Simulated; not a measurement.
# Au6In2, HSE06: a self-consistent calculation at fixed positions

Program: an electronic-structure code (development build), plane waves with its own PAW datasets. The cell is strained, with displaced atoms. It was generated, and needn't be a real material.

## Input

Lengths are in Å, energies in eV and positions fractional. Keys for the starting density, mixing and convergence are left out.

```yaml
crystal:
  lattice:
    - [5.996493, 0.06974, 0.016345]
    - [0.056444, 4.847656, -0.023948]
    - [0.014405, -0.026077, 5.201308]
  atoms:
    - { symbol: Au, position: [0.034244, 0.506238, 0.646189] }
    - { symbol: Au, position: [0.532972, 0.001511, 0.387103] }
    - { symbol: In, position: [0.979086, 0.002492, 0.328286] }
    - { symbol: In, position: [0.518383, 0.489676, 0.656153] }
    - { symbol: Au, position: [0.259124, 0.026093, 0.818406] }
    - { symbol: Au, position: [0.755909, 0.991302, 0.793214] }
    - { symbol: Au, position: [0.774967, 0.504173, 0.144264] }
    - { symbol: Au, position: [0.243218, 0.504032, 0.129398] }
kpoints:
  mp_grid: { grid: [2, 3, 2], shift: [0, 0, 0] }
magnetization:
  spin_polarized: false
scf:
  occupations: { method: fermi_dirac, width: 0.0105 }
hamiltonian:
  pseudopotentials: { kind: paw }
  xc: hse06
basis:
  ecutwfc: 420
```

## Result

The hybrid ran on the mesh above. Its free energy and density were then corrected to a 3×4×4 mesh, by adding the change that a PBE run showed between the two meshes.

- Free energy: -90117.2304 eV per cell, -11264.6538 eV per atom (its zero depends on the PAW datasets)
- Valence electrons: 140
- k-points at the start of the run: 8
- Spin: not polarised

Electrons near each atom are the smooth valence density's integral over a sphere (radii in Å: Au 1.40, In 1.40). The spheres may overlap, only waves up to 11 Å⁻¹ are summed, and the values aren't ionic charges.

| Atom | Electrons |
|---|---|
| Au 1 | 17.87 |
| Au 2 | 17.98 |
| In 3 | 11.46 |
| In 4 | 11.45 |
| Au 5 | 17.86 |
| Au 6 | 17.96 |
| Au 7 | 17.84 |
| Au 8 | 17.83 |

Long-wave Fourier components of the smooth valence density, as its integral over the cell times exp(-iG·r), in electrons:

| h k l | d, Å | Re | Im |
|---|---|---|---|
| 1 0 0 | 5.995 | 2.93 | 2.40 |
| 0 0 1 | 5.201 | -0.80 | 7.51 |
| 0 1 0 | 4.846 | -0.21 | -1.25 |
| 1 0 1 | 3.940 | 8.94 | -2.69 |
| 1 0 -1 | 3.918 | 0.01 | -6.80 |
| 1 1 0 | 3.813 | -15.3 | 7.68 |
| 1 -1 0 | 3.727 | -9.57 | 4.94 |
| 0 1 -1 | 3.564 | -11.4 | -11.2 |
| 0 1 1 | 3.528 | -8.00 | 10.9 |
| 1 1 -1 | 3.081 | 6.52 | -2.03 |
| 1 1 1 | 3.069 | 4.32 | -7.41 |
| 1 -1 1 | 3.046 | 8.23 | -1.81 |
| 1 -1 -1 | 3.013 | 6.81 | -5.52 |
| 2 0 0 | 2.998 | -10.2 | -4.57 |

This state isn't known to be the ground state.
